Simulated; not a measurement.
# Sr12O11, r2SCAN: a self-consistent calculation at fixed positions

Program: an electronic-structure code (development build), plane waves with its own PAW datasets. The cell is a crystal's, with a point defect. It was generated, and needn't be a real material.

## Input

Lengths are in Å, energies in eV and positions fractional. Keys for the starting density, mixing and convergence are left out.

```yaml
crystal:
  lattice:
    - [0.0, 5.23364243, 5.23364243]
    - [5.23364243, 0.0, 5.23364243]
    - [7.85046365, 7.85046365, 0.0]
  atoms:
    - { symbol: Sr, position: [0.0, 0.0, 0.0] }
    - { symbol: Sr, position: [0.0, 0.0, 0.333333333] }
    - { symbol: Sr, position: [0.0, 0.0, 0.666666667], spin: 0.1667 }
    - { symbol: Sr, position: [0.0, 0.5, 0.0], spin: 0.1667 }
    - { symbol: Sr, position: [0.0, 0.5, 0.333333333] }
    - { symbol: Sr, position: [0.0, 0.5, 0.666666667], spin: 0.1667 }
    - { symbol: Sr, position: [0.5, 0.0, 0.0], spin: 0.1667 }
    - { symbol: Sr, position: [0.5, 0.0, 0.333333333] }
    - { symbol: Sr, position: [0.5, 0.0, 0.666666667], spin: 0.1667 }
    - { symbol: Sr, position: [0.5, 0.5, 0.0], spin: 0.1667 }
    - { symbol: Sr, position: [0.5, 0.5, 0.333333333] }
    - { symbol: Sr, position: [0.5, 0.5, 0.666666667] }
    - { symbol: O, position: [0.25, 0.25, 0.166666667] }
    - { symbol: O, position: [0.25, 0.25, 0.5] }
    - { symbol: O, position: [0.25, 0.25, 0.833333333] }
    - { symbol: O, position: [0.25, 0.75, 0.166666667] }
    - { symbol: O, position: [0.25, 0.75, 0.5] }
    - { symbol: O, position: [0.25, 0.75, 0.833333333] }
    - { symbol: O, position: [0.75, 0.25, 0.166666667] }
    - { symbol: O, position: [0.75, 0.25, 0.5] }
    - { symbol: O, position: [0.75, 0.25, 0.833333333] }
    - { symbol: O, position: [0.75, 0.75, 0.166666667] }
    - { symbol: O, position: [0.75, 0.75, 0.5] }
kpoints:
  mp_grid: { grid: [3, 3, 2], shift: [0.0, 0.0, 0.5] }
magnetization:
  spin_polarized: true
scf:
  occupations: { method: fermi_dirac }
hamiltonian:
  pseudopotentials: { kind: paw }
  xc: r2scan
basis:
  ecutwfc: 500
total_charge: 1
```

## Result

- Free energy: -48961.4046 eV per cell, -2128.7567 eV per atom (its zero depends on the PAW datasets)
- Energy extrapolated to zero smearing: -48961.4043 eV per cell
- Valence electrons: 185
- k-points at the start of the run: 6
- Spin: collinear
- Total spin moment of the cell: about 1.0 μB

Electrons near each atom are the smooth valence density's integral over a sphere (radii in Å: Sr 1.40, O 0.95). The spheres may overlap, only waves up to 11 Å⁻¹ are summed, and the values aren't ionic charges. The spin moments are the program's own, from other spheres that don't overlap.

| Atom | Electrons | Spin moment, μB |
|---|---|---|
| Sr 1 | 8.08 | 0.00 |
| Sr 2 | 8.08 | 0.00 |
| Sr 3 | 8.07 | 0.02 |
| Sr 4 | 8.07 | 0.02 |
| Sr 5 | 8.08 | 0.00 |
| Sr 6 | 8.07 | 0.02 |
| Sr 7 | 8.07 | 0.02 |
| Sr 8 | 8.08 | 0.00 |
| Sr 9 | 8.07 | 0.02 |
| Sr 10 | 8.07 | 0.02 |
| Sr 11 | 8.08 | 0.00 |
| Sr 12 | 8.08 | 0.00 |
| O 13 | 5.62 | 0.02 |
| O 14 | 5.62 | 0.02 |
| O 15 | 5.63 | 0.01 |
| O 16 | 5.63 | 0.00 |
| O 17 | 5.63 | 0.00 |
| O 18 | 5.63 | 0.01 |
| O 19 | 5.63 | 0.00 |
| O 20 | 5.63 | 0.00 |
| O 21 | 5.63 | 0.01 |
| O 22 | 5.63 | 0.00 |
| O 23 | 5.63 | 0.00 |

Long-wave Fourier components of the smooth valence density, as its integral over the cell times exp(-iG·r), in electrons:

| h k l | d, Å | Re | Im |
|---|---|---|---|
| 0 0 1 | 9.065 | -3.04 | -5.26 |
| 1 1 1 | 6.410 | 2.95 | 5.11 |
| 0 1 1 | 6.043 | 5.12 | -2.95 |
| 1 0 1 | 6.043 | 5.12 | -2.95 |
| 0 1 0 | 6.043 | 0.00 | -5.84 |
| 1 0 0 | 6.043 | 0.00 | -5.84 |
| 1 1 2 | 5.234 | -2.86 | 4.95 |
| 1 1 0 | 5.234 | 5.83 | 0.00 |
| 0 0 2 | 4.532 | 2.77 | -4.80 |
| 0 1 2 | 4.397 | 4.84 | 2.79 |
| 1 0 2 | 4.397 | 4.84 | 2.79 |
| 0 1 -1 | 4.397 | -4.74 | -2.74 |
| 1 0 -1 | 4.397 | -4.74 | -2.74 |
| 1 1 3 | 3.701 | -5.13 | 0.00 |

This state isn't known to be the ground state.
